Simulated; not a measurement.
# Si8Cm4, PBE: a self-consistent calculation at fixed positions

Program: an electronic-structure code (development build), plane waves with its own PAW datasets. The cell is a known structure type with other elements put in, at an estimated volume. It was generated, and needn't be a real material.

## Input

Lengths are in Å, energies in eV and positions fractional. Keys for the starting density, mixing and convergence are left out.

```yaml
crystal:
  lattice:
    - [2.05572387, 6.16717161, -6.84581712]
    - [4.11144774, 0.0, 0.0]
    - [-2.05572387, 2.05572387, 6.84581712]
  atoms:
    - { symbol: Si, position: [0.29165, 0.4167, 0.12505] }
    - { symbol: Si, position: [0.79165, 0.4167, 0.62505] }
    - { symbol: Si, position: [0.41665, 0.6667, 0.75005] }
    - { symbol: Si, position: [0.91665, 0.6667, 0.25005] }
    - { symbol: Si, position: [0.33335, 0.8333, 0.99995] }
    - { symbol: Si, position: [0.83335, 0.8333, 0.49995] }
    - { symbol: Si, position: [0.20835, 0.5833, 0.37495] }
    - { symbol: Si, position: [0.70835, 0.5833, 0.87495] }
    - { symbol: Cm, position: [0.0, 0.0, 0.0] }
    - { symbol: Cm, position: [0.5, 0.0, 0.5] }
    - { symbol: Cm, position: [0.125, 0.25, 0.625] }
    - { symbol: Cm, position: [0.625, 0.25, 0.125] }
kpoints:
  mp_grid: { grid: [3, 5, 3], shift: [0.5, 0.0, 0.5] }
magnetization:
  spin_polarized: true
scf:
  occupations: { method: fermi_dirac }
hamiltonian:
  pseudopotentials: { kind: paw }
  xc: pbe
basis:
  ecutwfc: 420
```

## Result

- Free energy: -69870.0377 eV per cell, -5822.5031 eV per atom (its zero depends on the PAW datasets)
- Energy extrapolated to zero smearing: -69869.9086 eV per cell
- Valence electrons: 104
- k-points at the start of the run: 23 (the crystal's symmetry wasn't imposed)
- Spin: collinear
- Total spin moment of the cell: about 0.0 μB

Electrons near each atom are the smooth valence density's integral over a sphere (radii in Å: Si 1.40, Cm 1.40). The spheres may overlap, only waves up to 11 Å⁻¹ are summed, and the values aren't ionic charges. The spin moments are the program's own, from other spheres that don't overlap.

| Atom | Electrons | Spin moment, μB |
|---|---|---|
| Si 1 | 3.68 | 0.00 |
| Si 2 | 3.68 | 0.00 |
| Si 3 | 3.68 | -0.01 |
| Si 4 | 3.68 | 0.01 |
| Si 5 | 3.68 | 0.00 |
| Si 6 | 3.68 | 0.00 |
| Si 7 | 3.68 | 0.01 |
| Si 8 | 3.68 | -0.01 |
| Cm 9 | 15.44 | -6.55 |
| Cm 10 | 15.44 | 6.55 |
| Cm 11 | 15.44 | -6.55 |
| Cm 12 | 15.44 | 6.55 |

Long-wave Fourier components of the smooth valence density, as its integral over the cell times exp(-iG·r), in electrons:

| h k l | d, Å | Re | Im |
|---|---|---|---|
| 0 1 0 | 3.938 | 17.5 | -17.5 |
| 1 0 1 | 3.938 | 17.5 | 17.5 |
| 1 1 -1 | 3.938 | 17.5 | 17.5 |
| 2 0 0 | 3.938 | 17.5 | -17.5 |
| 2 0 -2 | 3.423 | 37.3 | 0.00 |
| 0 0 2 | 3.055 | 19.4 | -19.4 |
| 1 -1 -1 | 3.055 | 19.4 | -19.4 |
| 2 1 -2 | 3.055 | 19.4 | -19.4 |
| 3 0 -1 | 3.055 | 19.4 | 19.4 |
| 0 1 -2 | 2.676 | 36.4 | 0.00 |
| 1 1 1 | 2.676 | 36.4 | 0.00 |
| 2 -1 0 | 2.676 | 36.4 | 0.00 |
| 3 1 -1 | 2.676 | 36.4 | 0.00 |
| 1 0 -3 | 2.279 | 14.5 | -14.5 |

This state isn't known to be the ground state. An open f shell has many self-consistent states, and a run often ends in a higher one.
